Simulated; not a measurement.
# NaLi5Sn5Mg2, r2SCAN: a self-consistent calculation at fixed positions

Program: an electronic-structure code (development build), plane waves with its own PAW datasets. The cell is a stack of two films. It was generated, and needn't be a real material.

## Input

Lengths are in Å, energies in eV and positions fractional. Keys for the starting density, mixing and convergence are left out.

```yaml
crystal:
  lattice:
    - [4.672462, 0.000231, 0.01161]
    - [-2.336431, -4.04141, -0.003971]
    - [0.036006, -0.006567, 14.616878]
  atoms:
    - { symbol: Na, position: [0.771099, 0.433137, 0.557991] }
    - { symbol: Li, position: [0.411404, 0.708846, 0.026817] }
    - { symbol: Li, position: [0.040001, 0.046631, 0.077064] }
    - { symbol: Sn, position: [0.380842, 0.701671, 0.421462] }
    - { symbol: Sn, position: [0.409436, 0.737618, 0.227115] }
    - { symbol: Li, position: [0.410599, 0.755446, 0.588615] }
    - { symbol: Sn, position: [0.031183, 0.057324, 0.667945] }
    - { symbol: Li, position: [0.070418, 0.069783, 0.329654] }
    - { symbol: Sn, position: [0.725191, 0.417571, 0.140156] }
    - { symbol: Li, position: [0.08649, 0.047515, 0.498792] }
    - { symbol: Sn, position: [0.617458, 0.84567, 0.864049] }
    - { symbol: Mg, position: [0.969217, 0.531755, 0.928178] }
    - { symbol: Mg, position: [0.325562, 0.179328, 0.795557] }
kpoints:
  mp_grid: { grid: [5, 5, 2], shift: [0.0, 0.0, 0.0] }
magnetization:
  spin_polarized: false
scf:
  occupations: { method: fermi_dirac }
  lower_state_search: "off"
hamiltonian:
  pseudopotentials: { kind: paw }
  xc: r2scan
basis:
  ecutwfc: 500
```

## Result

- Free energy: -36559.4931 eV per cell, -2812.2687 eV per atom (its zero depends on the PAW datasets)
- Energy extrapolated to zero smearing: -36559.4119 eV per cell
- Valence electrons: 114
- k-points at the start of the run: 26
- Spin: not polarised

Electrons near each atom are the smooth valence density's integral over a sphere (radii in Å: Na 1.40, Li 1.40, Sn 1.40, Mg 1.40). The spheres may overlap, only waves up to 11 Å⁻¹ are summed, and the values aren't ionic charges.

| Atom | Electrons |
|---|---|
| Na 1 | 8.41 |
| Li 2 | 2.85 |
| Li 3 | 2.64 |
| Sn 4 | 12.32 |
| Sn 5 | 12.26 |
| Li 6 | 2.86 |
| Sn 7 | 12.49 |
| Li 8 | 2.55 |
| Sn 9 | 12.30 |
| Li 10 | 2.91 |
| Sn 11 | 12.45 |
| Mg 12 | 8.97 |
| Mg 13 | 9.28 |

Long-wave Fourier components of the smooth valence density, as its integral over the cell times exp(-iG·r), in electrons:

| h k l | d, Å | Re | Im |
|---|---|---|---|
| 0 0 1 | 14.617 | 2.79 | 5.67 |
| 0 0 2 | 7.308 | -4.99 | -0.22 |
| 0 0 3 | 4.872 | -19.1 | 8.01 |
| 1 -1 0 | 4.045 | -3.20 | 8.05 |
| 1 0 0 | 4.045 | -7.67 | -0.55 |
| 0 1 0 | 4.041 | -2.92 | 13.0 |
| 1 0 1 | 3.903 | -2.96 | 23.2 |
| 1 -1 1 | 3.903 | 0.24 | 11.2 |
| 0 1 1 | 3.896 | 7.21 | 16.2 |
| 1 -1 -1 | 3.895 | -11.3 | -20.1 |
| 0 1 -1 | 3.894 | -18.0 | -16.2 |
| 1 0 -1 | 3.894 | -0.28 | -2.49 |
| 0 0 4 | 3.654 | -15.3 | 10.2 |
| 1 0 2 | 3.546 | 19.3 | -2.25 |

This state isn't known to be the ground state.
